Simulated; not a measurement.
# Nb4Ir4Ge4, a composed functional: a self-consistent calculation at fixed positions

Program: an electronic-structure code (development build), plane waves with its own PAW datasets. The cell matches entry 7222612 of the Crystallography Open Database, at 0.988 times its volume per atom.

## Input

Lengths are in Å, energies in eV and positions fractional. Keys for the starting density, mixing and convergence are left out.

```yaml
crystal:
  lattice:
    - [6.42916, 0.0, 0.0]
    - [0.0, 3.87664, 0.0]
    - [0.0, 0.0, 7.381661]
  atoms:
    - { symbol: Nb, position: [0.9746, 0.25, 0.6787] }
    - { symbol: Nb, position: [0.5254, 0.75, 0.1787] }
    - { symbol: Nb, position: [0.4746, 0.25, 0.8213] }
    - { symbol: Nb, position: [0.0254, 0.75, 0.3213] }
    - { symbol: Ir, position: [0.355, 0.25, 0.4382] }
    - { symbol: Ir, position: [0.145, 0.75, 0.9382] }
    - { symbol: Ir, position: [0.855, 0.25, 0.0618] }
    - { symbol: Ir, position: [0.645, 0.75, 0.5618] }
    - { symbol: Ge, position: [0.7389, 0.25, 0.3753] }
    - { symbol: Ge, position: [0.7611, 0.75, 0.8753] }
    - { symbol: Ge, position: [0.2389, 0.25, 0.1247] }
    - { symbol: Ge, position: [0.2611, 0.75, 0.6247] }
kpoints:
  mp_grid: { grid: [3, 5, 3], shift: [0.5, 0.0, 0.5] }
magnetization:
  spin_polarized: false
scf:
  occupations: { method: fermi_dirac, width: 0.0524 }
  lower_state_search: "off"
hamiltonian:
  pseudopotentials: { kind: paw }
  xc: { exchange: { rpbe: 0.9, rpw86: 0.1 }, correlation: pbesol }
basis:
  ecutwfc: 420
```

## Result

- Free energy: -83403.7523 eV per cell, -6950.3127 eV per atom (its zero depends on the PAW datasets)
- Energy extrapolated to zero smearing: -83403.7349 eV per cell
- Valence electrons: 176
- k-points at the start of the run: 12
- Spin: not polarised

Electrons near each atom are the smooth valence density's integral over a sphere (radii in Å: Nb 1.40, Ir 1.40, Ge 1.40). The spheres may overlap, only waves up to 11 Å⁻¹ are summed, and the values aren't ionic charges.

| Atom | Electrons |
|---|---|
| Nb 1 | 11.33 |
| Nb 2 | 11.33 |
| Nb 3 | 11.33 |
| Nb 4 | 11.33 |
| Ir 5 | 16.30 |
| Ir 6 | 16.30 |
| Ir 7 | 16.30 |
| Ir 8 | 16.30 |
| Ge 9 | 13.76 |
| Ge 10 | 13.76 |
| Ge 11 | 13.76 |
| Ge 12 | 13.76 |

Long-wave Fourier components of the smooth valence density, as its integral over the cell times exp(-iG·r), in electrons:

| h k l | d, Å | Re | Im |
|---|---|---|---|
| 1 0 1 | 4.848 | 16.5 | 0.00 |
| 1 0 -1 | 4.848 | 16.5 | 0.00 |
| 0 0 2 | 3.691 | 13.4 | 0.00 |
| 0 1 1 | 3.432 | -18.4 | 0.00 |
| 0 1 -1 | 3.432 | 18.4 | 0.00 |
| 2 0 0 | 3.215 | -22.9 | 0.00 |
| 1 0 2 | 3.201 | -12.9 | 0.00 |
| 1 0 -2 | 3.201 | 12.9 | 0.00 |
| 1 1 1 | 3.028 | 0.07 | 0.00 |
| 1 1 -1 | 3.028 | 0.07 | 0.00 |
| 1 -1 1 | 3.028 | -0.07 | 0.00 |
| 1 -1 -1 | 3.028 | -0.07 | 0.00 |
| 2 0 1 | 2.947 | 3.17 | 0.00 |
| 2 0 -1 | 2.947 | -3.17 | 0.00 |

This state isn't known to be the ground state.
